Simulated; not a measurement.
# Cd4Sb6I2, a composed functional: a self-consistent calculation at fixed positions

Program: an electronic-structure code (development build), plane waves with its own PAW datasets. The cell is a known structure type with other elements put in, then strained and with its atoms displaced. It was generated, and needn't be a real material.

## Input

Lengths are in Å, energies in eV and positions fractional. Keys for the starting density, mixing and convergence are left out.

```yaml
crystal:
  lattice:
    - [4.515794, 5.168647, -0.018157]
    - [4.318695, -4.994585, 0.044545]
    - [1.347378, 0.076766, -8.034778]
  atoms:
    - { symbol: Cd, position: [0.129404, 0.849215, 0.985241] }
    - { symbol: Cd, position: [0.847999, 0.14208, 0.497848] }
    - { symbol: Cd, position: [0.606488, 0.39431, 0.945301] }
    - { symbol: Cd, position: [0.359549, 0.645539, 0.421657] }
    - { symbol: Sb, position: [0.16503, 0.112622, 0.696776] }
    - { symbol: Sb, position: [0.126058, 0.156077, 0.182848] }
    - { symbol: Sb, position: [0.021706, 0.431623, 0.979] }
    - { symbol: Sb, position: [0.477858, 0.05517, 0.461935] }
    - { symbol: Sb, position: [0.41292, 0.34931, 0.230675] }
    - { symbol: Sb, position: [0.333644, 0.429162, 0.720988] }
    - { symbol: I, position: [0.63199, 0.887396, 0.92623] }
    - { symbol: I, position: [0.85856, 0.594963, 0.431331] }
kpoints:
  mp_grid: { grid: [3, 3, 3], shift: [0.5, 0.0, 0.5] }
magnetization:
  spin_polarized: false
scf:
  occupations: { method: fermi_dirac }
  lower_state_search: "off"
hamiltonian:
  pseudopotentials: { kind: paw }
  xc: { exchange: r2scan, correlation: pbe }
basis:
  ecutwfc: 500
```

## Result

- Free energy: -87116.3564 eV per cell, -7259.6964 eV per atom (its zero depends on the PAW datasets)
- Energy extrapolated to zero smearing: -87116.3561 eV per cell
- Valence electrons: 204
- k-points at the start of the run: 14
- Spin: not polarised

Electrons near each atom are the smooth valence density's integral over a sphere (radii in Å: Cd 1.40, Sb 1.40, I 1.40). The spheres may overlap, only waves up to 11 Å⁻¹ are summed, and the values aren't ionic charges.

| Atom | Electrons |
|---|---|
| Cd 1 | 18.74 |
| Cd 2 | 18.72 |
| Cd 3 | 18.79 |
| Cd 4 | 18.78 |
| Sb 5 | 13.49 |
| Sb 6 | 13.58 |
| Sb 7 | 13.26 |
| Sb 8 | 13.28 |
| Sb 9 | 13.64 |
| Sb 10 | 13.53 |
| I 11 | 15.09 |
| I 12 | 15.10 |

Long-wave Fourier components of the smooth valence density, as its integral over the cell times exp(-iG·r), in electrons:

| h k l | d, Å | Re | Im |
|---|---|---|---|
| 0 0 1 | 8.038 | 1.40 | -1.72 |
| 1 0 0 | 6.736 | -5.37 | -20.9 |
| 0 1 0 | 6.497 | -6.18 | -23.5 |
| 1 0 1 | 5.540 | 4.79 | -3.96 |
| 0 1 1 | 5.357 | -4.55 | 9.00 |
| 1 -1 0 | 5.078 | 14.3 | 1.09 |
| 1 0 -1 | 4.854 | 9.68 | -4.68 |
| 0 1 -1 | 4.795 | -6.36 | -1.84 |
| 1 1 0 | 4.356 | 15.0 | -0.22 |
| 1 -1 1 | 4.318 | 5.59 | -22.3 |
| 1 -1 -1 | 4.269 | 13.6 | -28.2 |
| 1 1 1 | 4.120 | -0.94 | -0.69 |
| 0 0 2 | 4.019 | 51.2 | 32.3 |
| 1 0 2 | 3.674 | -13.1 | 15.4 |

This state isn't known to be the ground state.
